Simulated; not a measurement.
# LiIrF5, a composed functional: a self-consistent calculation at fixed positions

Program: an electronic-structure code (development build), plane waves with its own PAW datasets. The cell is a crystal's, with a point defect. It was generated, and needn't be a real material.

## Input

Lengths are in Å, energies in eV and positions fractional. Keys for the starting density, mixing and convergence are left out.

```yaml
crystal:
  lattice:
    - [2.577725, 4.497084, -0.023677]
    - [-2.584951, 4.501256, 0.007894]
    - [-2.610873, 1.493629, 4.654164]
  atoms:
    - { symbol: Li, position: [0.488906, 0.032704, 0.47277] }
    - { symbol: Ir, position: [0.015928, 0.974966, 0.012141] }
    - { symbol: F, position: [0.26058, 0.109997, 0.757468] }
    - { symbol: F, position: [0.630406, 0.509573, 0.779727] }
    - { symbol: F, position: [0.864545, 0.884654, 0.733554] }
    - { symbol: F, position: [0.771756, 0.871949, 0.236323] }
    - { symbol: F, position: [0.132883, 0.10484, 0.235855] }
kpoints:
  mp_grid: { grid: [4, 5, 4], shift: [0.5, 0.0, 0.5] }
magnetization:
  spin_polarized: false
scf:
  occupations: { method: fermi_dirac, width: 0.011 }
  lower_state_search: "off"
hamiltonian:
  pseudopotentials: { kind: paw }
  xc: { exchange: r2scan, correlation: pbe }
basis:
  ecutwfc: 500
```

## Result

- Free energy: -16198.0827 eV per cell, -2314.0118 eV per atom (its zero depends on the PAW datasets)
- Energy extrapolated to zero smearing: -16198.0811 eV per cell
- Valence electrons: 55
- k-points at the start of the run: 40
- Spin: not polarised

Electrons near each atom are the smooth valence density's integral over a sphere (radii in Å: Li 1.40, Ir 1.40, F 0.96). The spheres may overlap, only waves up to 11 Å⁻¹ are summed, and the values aren't ionic charges.

| Atom | Electrons |
|---|---|
| Li 1 | 3.02 |
| Ir 2 | 15.99 |
| F 3 | 6.71 |
| F 4 | 6.63 |
| F 5 | 6.69 |
| F 6 | 6.77 |
| F 7 | 6.76 |

Long-wave Fourier components of the smooth valence density, as its integral over the cell times exp(-iG·r), in electrons:

| h k l | d, Å | Re | Im |
|---|---|---|---|
| 0 0 1 | 4.641 | 12.7 | 5.18 |
| 1 1 0 | 4.286 | 6.48 | -3.54 |
| 0 1 1 | 4.277 | 9.83 | -5.43 |
| 1 0 0 | 4.245 | 14.8 | 3.33 |
| 1 0 -1 | 3.785 | 14.0 | 5.12 |
| 1 1 1 | 3.772 | 15.3 | 0.91 |
| 0 1 0 | 3.753 | 25.5 | 2.58 |
| 0 1 2 | 2.761 | 0.91 | -4.34 |
| 1 1 -1 | 2.758 | 9.36 | -3.40 |
| 1 0 1 | 2.731 | 8.63 | -5.61 |
| 1 2 1 | 2.595 | -1.76 | -2.66 |
| 2 1 0 | 2.592 | -4.31 | 5.32 |
| 1 -1 -1 | 2.581 | 2.23 | -4.60 |
| 1 0 -2 | 2.377 | 2.30 | 0.20 |

This state isn't known to be the ground state.
